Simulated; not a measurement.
# B5W2, PBE: a self-consistent calculation at fixed positions

Program: an electronic-structure code (development build), plane waves with its own PAW datasets. The cell is a slab in vacuum. It was generated, and needn't be a real material.

## Input

Lengths are in Å, energies in eV and positions fractional. Keys for the starting density, mixing and convergence are left out.

```yaml
crystal:
  lattice:
    - [2.843401, 0.0, 0.0]
    - [1.269217, 2.604016, 0.0]
    - [0.0, 0.0, 15.258775]
  atoms:
    - { symbol: B, position: [0.144589, 0.027772, 0.087882] }
    - { symbol: B, position: [0.711708, 0.766296, 0.04883] }
    - { symbol: B, position: [0.09103, 0.142671, 0.2739] }
    - { symbol: B, position: [0.430563, 0.432255, 0.283518] }
    - { symbol: B, position: [0.371525, 0.527333, 0.071405] }
    - { symbol: W, position: [0.729729, 0.84025, 0.385329] }
    - { symbol: W, position: [0.712161, 0.795603, 0.189911] }
kpoints:
  mp_grid: { grid: [7, 7, 1], shift: [0.5, 0.5, 0.0] }
magnetization:
  spin_polarized: false
scf:
  occupations: { method: fermi_dirac }
  lower_state_search: "off"
hamiltonian:
  pseudopotentials: { kind: paw }
  xc: pbe
basis:
  ecutwfc: 420
```

## Result

- Free energy: -21541.1757 eV per cell, -3077.3108 eV per atom (its zero depends on the PAW datasets)
- Energy extrapolated to zero smearing: -21541.1202 eV per cell
- Valence electrons: 43
- k-points at the start of the run: 25
- Spin: not polarised

Electrons near each atom are the smooth valence density's integral over a sphere (radii in Å: B 1.15, W 1.40). The spheres may overlap, only waves up to 11 Å⁻¹ are summed, and the values aren't ionic charges.

| Atom | Electrons |
|---|---|
| B 1 | 4.33 |
| B 2 | 3.99 |
| B 3 | 4.21 |
| B 4 | 4.14 |
| B 5 | 4.33 |
| W 6 | 12.61 |
| W 7 | 13.74 |

Long-wave Fourier components of the smooth valence density, as its integral over the cell times exp(-iG·r), in electrons:

| h k l | d, Å | Re | Im |
|---|---|---|---|
| 0 0 1 | 15.259 | 1.60 | -31.0 |
| 0 0 2 | 7.629 | -7.44 | -0.27 |
| 0 0 3 | 5.086 | 0.25 | -6.81 |
| 0 0 4 | 3.815 | -6.46 | 3.98 |
| 0 0 5 | 3.052 | 9.42 | 0.80 |
| 0 1 0 | 2.604 | 4.77 | 10.8 |
| 0 1 1 | 2.567 | 6.21 | -3.67 |
| 0 1 -1 | 2.567 | -9.32 | 3.48 |
| 1 0 0 | 2.556 | -2.69 | 9.83 |
| 0 0 6 | 2.543 | -1.86 | -9.68 |
| 1 0 1 | 2.521 | 7.26 | -0.44 |
| 1 0 -1 | 2.521 | -7.89 | -4.35 |
| 0 1 2 | 2.464 | -0.49 | 0.10 |
| 0 1 -2 | 2.464 | -1.00 | -2.85 |

This state isn't known to be the ground state.
